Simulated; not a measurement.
# Be2Cu2, HSE06: a self-consistent calculation at fixed positions

Program: an electronic-structure code (development build), plane waves with its own PAW datasets. The cell is strained, with displaced atoms. It was generated, and needn't be a real material.

## Input

Lengths are in Å, energies in eV and positions fractional. Keys for the starting density, mixing and convergence are left out.

```yaml
crystal:
  lattice:
    - [2.774714, 0.181316, -2.766549]
    - [0.090167, 2.8086, -0.091149]
    - [2.800404, -0.000982, 2.792239]
  atoms:
    - { symbol: Be, position: [0.005878, 0.987865, 0.005819] }
    - { symbol: Be, position: [0.493046, 0.995169, 0.500404] }
    - { symbol: Cu, position: [0.011197, 0.504005, 0.503884] }
    - { symbol: Cu, position: [0.508457, 0.503749, 0.992536] }
kpoints:
  mp_grid: { grid: [3, 5, 3], shift: [0, 0, 0] }
magnetization:
  spin_polarized: false
scf:
  occupations: { method: fermi_dirac }
hamiltonian:
  pseudopotentials: { kind: paw }
  xc: hse06
basis:
  ecutwfc: 420
```

## Result

The hybrid ran on the mesh above. Its free energy and density were then corrected to a 5×6×5 mesh, by adding the change that a PBE run showed between the two meshes.

- Free energy: -13434.0903 eV per cell, -3358.5226 eV per atom (its zero depends on the PAW datasets)
- Valence electrons: 42
- k-points at the start of the run: 23
- Spin: not polarised

Electrons near each atom are the smooth valence density's integral over a sphere (radii in Å: Be 1.31, Cu 1.40). The spheres may overlap, only waves up to 11 Å⁻¹ are summed, and the values aren't ionic charges.

| Atom | Electrons |
|---|---|
| Be 1 | 1.91 |
| Be 2 | 1.91 |
| Cu 3 | 18.72 |
| Cu 4 | 18.72 |

Long-wave Fourier components of the smooth valence density, as the integral over the cell of the density times exp(-iG·r), in electrons:

| h k l | d, Å | Re | Im |
|---|---|---|---|
| 0 0 1 | 3.955 | -0.01 | 1.12 |
| 1 0 0 | 3.906 | -0.02 | -0.36 |
| 0 1 0 | 2.800 | -27.4 | 0.75 |
| 1 0 1 | 2.783 | -27.3 | 1.41 |
| 1 0 -1 | 2.775 | -27.2 | 2.09 |
| 1 1 0 | 2.381 | 0.02 | 0.23 |
| 0 1 -1 | 2.286 | 0.03 | 0.89 |
| 0 1 1 | 2.284 | -0.01 | -0.91 |
| 1 -1 0 | 2.183 | 0.01 | 0.17 |
| 1 1 1 | 2.041 | 23.1 | -1.72 |
| 1 1 -1 | 2.039 | 23.0 | -2.23 |
| 0 0 2 | 1.977 | 22.5 | 0.50 |
| 2 0 0 | 1.953 | 22.1 | -2.75 |
| 1 -1 1 | 1.913 | 21.9 | -0.57 |

This state isn't known to be the ground state.
